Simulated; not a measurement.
# Ag, r2SCAN: a self-consistent calculation at fixed positions

Program: an electronic-structure code (development build), plane waves with its own PAW datasets. The cell matches entry 9012431 of the Crystallography Open Database, at 0.963 times its volume per atom.

## Input

Lengths are in Å, energies in eV and positions fractional. Keys for the starting density, mixing and convergence are left out.

```yaml
crystal:
  lattice:
    - [0.0, 2.01360858, 2.01360858]
    - [2.01360858, 0.0, 2.01360858]
    - [2.01360858, 2.01360858, 0.0]
  atoms:
    - { symbol: Ag, position: [0.0, 0.0, 0.0] }
kpoints:
  mp_grid: { grid: [8, 8, 8], shift: [0.0, 0.0, 0.0] }
magnetization:
  spin_polarized: false
scf:
  occupations: { method: fermi_dirac }
  lower_state_search: "off"
hamiltonian:
  pseudopotentials: { kind: paw }
  xc: r2scan
basis:
  ecutwfc: 500
```

## Result

- Free energy: -7603.8992 eV per cell, -7603.8992 eV per atom (its zero depends on the PAW datasets)
- Energy extrapolated to zero smearing: -7603.8937 eV per cell
- Valence electrons: 19
- k-points at the start of the run: 29
- Spin: not polarised

Electrons near each atom are the smooth valence density's integral over a sphere (radii in Å: Ag 1.40). The spheres may overlap, only waves up to 11 Å⁻¹ are summed, and the values aren't ionic charges.

| Atom | Electrons |
|---|---|
| Ag 1 | 18.20 |

Long-wave Fourier components of the smooth valence density, as its integral over the cell times exp(-iG·r), in electrons:

| h k l | d, Å | Re | Im |
|---|---|---|---|
| 0 0 1 | 2.325 | 10.1 | 0.00 |
| 0 1 0 | 2.325 | 10.1 | 0.00 |
| 1 0 0 | 2.325 | 10.1 | 0.00 |
| 1 1 1 | 2.325 | 10.1 | 0.00 |
| 0 1 1 | 2.014 | 8.46 | 0.00 |
| 1 0 1 | 2.014 | 8.46 | 0.00 |
| 1 1 0 | 2.014 | 8.46 | 0.00 |
| 0 1 -1 | 1.424 | 4.46 | 0.00 |
| 1 0 -1 | 1.424 | 4.46 | 0.00 |
| 1 1 2 | 1.424 | 4.46 | 0.00 |
| 1 2 1 | 1.424 | 4.46 | 0.00 |
| 1 -1 0 | 1.424 | 4.46 | 0.00 |
| 2 1 1 | 1.424 | 4.46 | 0.00 |
| 0 1 2 | 1.214 | 2.80 | 0.00 |

This state isn't known to be the ground state.
